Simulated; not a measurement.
# Ag6P2O8, r2SCAN: a self-consistent calculation at fixed positions

Program: an electronic-structure code (development build), plane waves with its own PAW datasets. The cell is strained, with displaced atoms. It was generated, and needn't be a real material.

## Input

Lengths are in Å, energies in eV and positions fractional. Keys for the starting density, mixing and convergence are left out.

```yaml
crystal:
  lattice:
    - [6.170755, -0.115755, 0.035268]
    - [-0.115755, 6.279448, -0.122483]
    - [0.035268, -0.122483, 6.19485]
  atoms:
    - { symbol: Ag, position: [0.263725, 0.000629, 0.552535] }
    - { symbol: Ag, position: [0.485888, 0.229948, 0.985168] }
    - { symbol: Ag, position: [0.739541, 0.97701, 0.519301] }
    - { symbol: Ag, position: [0.488498, 0.767196, 0.062591] }
    - { symbol: Ag, position: [0.037391, 0.498908, 0.251419] }
    - { symbol: Ag, position: [0.005478, 0.482728, 0.761184] }
    - { symbol: P, position: [0.983942, 0.00313, 0.971607] }
    - { symbol: P, position: [0.477761, 0.485112, 0.527087] }
    - { symbol: O, position: [0.134317, 0.140415, 0.151511] }
    - { symbol: O, position: [0.61914, 0.346216, 0.312895] }
    - { symbol: O, position: [0.867332, 0.891259, 0.171489] }
    - { symbol: O, position: [0.350505, 0.655915, 0.386309] }
    - { symbol: O, position: [0.137313, 0.872726, 0.845104] }
    - { symbol: O, position: [0.631603, 0.684697, 0.656009] }
    - { symbol: O, position: [0.840938, 0.179046, 0.86687] }
    - { symbol: O, position: [0.348363, 0.362313, 0.649134] }
kpoints:
  mp_grid: { grid: [3, 3, 3], shift: [0.0, 0.5, 0.0] }
magnetization:
  spin_polarized: false
scf:
  occupations: { method: fermi_dirac }
  lower_state_search: "off"
hamiltonian:
  pseudopotentials: { kind: paw }
  xc: r2scan
basis:
  ecutwfc: 500
```

## Result

- Free energy: -51683.7523 eV per cell, -3230.2345 eV per atom (its zero depends on the PAW datasets)
- Energy extrapolated to zero smearing: -51683.7403 eV per cell
- Valence electrons: 172
- k-points at the start of the run: 14
- Spin: not polarised

Electrons near each atom are the smooth valence density's integral over a sphere (radii in Å: Ag 1.40, P 1.39, O 0.95). The spheres may overlap, only waves up to 11 Å⁻¹ are summed, and the values aren't ionic charges.

| Atom | Electrons |
|---|---|
| Ag 1 | 17.92 |
| Ag 2 | 17.88 |
| Ag 3 | 17.92 |
| Ag 4 | 17.80 |
| Ag 5 | 17.82 |
| Ag 6 | 17.84 |
| P 7 | 8.99 |
| P 8 | 8.74 |
| O 9 | 5.74 |
| O 10 | 5.60 |
| O 11 | 5.78 |
| O 12 | 5.80 |
| O 13 | 5.95 |
| O 14 | 5.69 |
| O 15 | 5.81 |
| O 16 | 6.13 |

Long-wave Fourier components of the smooth valence density, as the integral over the cell of the density times exp(-iG·r), in electrons:

| h k l | d, Å | Re | Im |
|---|---|---|---|
| 0 1 0 | 6.273 | 6.05 | -0.88 |
| 0 0 1 | 6.191 | 0.71 | 3.23 |
| 1 0 0 | 6.167 | -3.26 | -8.07 |
| 0 1 -1 | 4.495 | -14.4 | -12.2 |
| 1 -1 0 | 4.481 | -13.2 | 8.32 |
| 1 0 1 | 4.392 | -4.86 | 3.36 |
| 1 0 -1 | 4.347 | -6.42 | -3.42 |
| 0 1 1 | 4.323 | -1.06 | -1.88 |
| 1 1 0 | 4.319 | -16.4 | 2.77 |
| 1 -1 1 | 3.692 | 5.03 | -3.83 |
| 1 1 -1 | 3.575 | -0.44 | 0.88 |
| 1 -1 -1 | 3.571 | -13.8 | -3.99 |
| 1 1 1 | 3.510 | 3.86 | -4.46 |
| 0 2 0 | 3.136 | 19.1 | 8.51 |

This state isn't known to be the ground state.
